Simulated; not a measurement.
# ZrN, PBE: a self-consistent calculation at fixed positions

Program: an electronic-structure code (development build), plane waves with its own PAW datasets. The cell is strained, with displaced atoms. It was generated, and needn't be a real material.

## Input

Lengths are in Å, energies in eV and positions fractional. Keys for the starting density, mixing and convergence are left out.

```yaml
crystal:
  lattice:
    - [-0.00898, 2.276306, 2.347818]
    - [2.236754, -0.016701, 2.355539]
    - [2.158396, 2.205669, 0.061657]
  atoms:
    - { symbol: Zr, position: [0.986046, 0.014078, 0.999137] }
    - { symbol: "N", position: [0.498332, 0.524803, 0.49978] }
kpoints:
  mp_grid: { grid: [7, 7, 7], shift: [0.5, 0.0, 0.5] }
magnetization:
  spin_polarized: false
scf:
  occupations: { method: fermi_dirac }
  lower_state_search: "off"
hamiltonian:
  pseudopotentials: { kind: paw }
  xc: pbe
basis:
  ecutwfc: 420
```

## Result

- Free energy: -4571.1659 eV per cell, -2285.5829 eV per atom (its zero depends on the PAW datasets)
- Energy extrapolated to zero smearing: -4571.1566 eV per cell
- Valence electrons: 17
- k-points at the start of the run: 172
- Spin: not polarised

Electrons near each atom are the smooth valence density's integral over a sphere (radii in Å: Zr 1.40, N 1.02). The spheres may overlap, only waves up to 11 Å⁻¹ are summed, and the values aren't ionic charges.

| Atom | Electrons |
|---|---|
| Zr 1 | 10.51 |
| N 2 | 5.04 |

Long-wave Fourier components of the smooth valence density, as its integral over the cell times exp(-iG·r), in electrons:

| h k l | d, Å | Re | Im |
|---|---|---|---|
| 0 1 0 | 2.646 | 2.01 | 0.03 |
| 1 0 0 | 2.632 | 1.95 | 0.41 |
| 1 1 1 | 2.615 | 1.98 | 0.47 |
| 0 0 1 | 2.523 | 1.82 | 0.02 |
| 1 1 0 | 2.320 | 6.82 | -0.39 |
| 1 0 1 | 2.248 | 6.45 | 0.40 |
| 0 1 1 | 2.200 | 6.18 | -0.69 |
| 2 1 1 | 1.634 | 3.21 | -0.02 |
| 1 2 1 | 1.622 | 3.08 | -0.55 |
| 1 -1 0 | 1.604 | 2.98 | 0.52 |
| 0 1 -1 | 1.595 | 2.97 | -0.36 |
| 1 0 -1 | 1.572 | 2.85 | 0.15 |
| 1 1 2 | 1.542 | 2.65 | -0.15 |
| 2 2 1 | 1.404 | 0.28 | 0.24 |

This state isn't known to be the ground state.
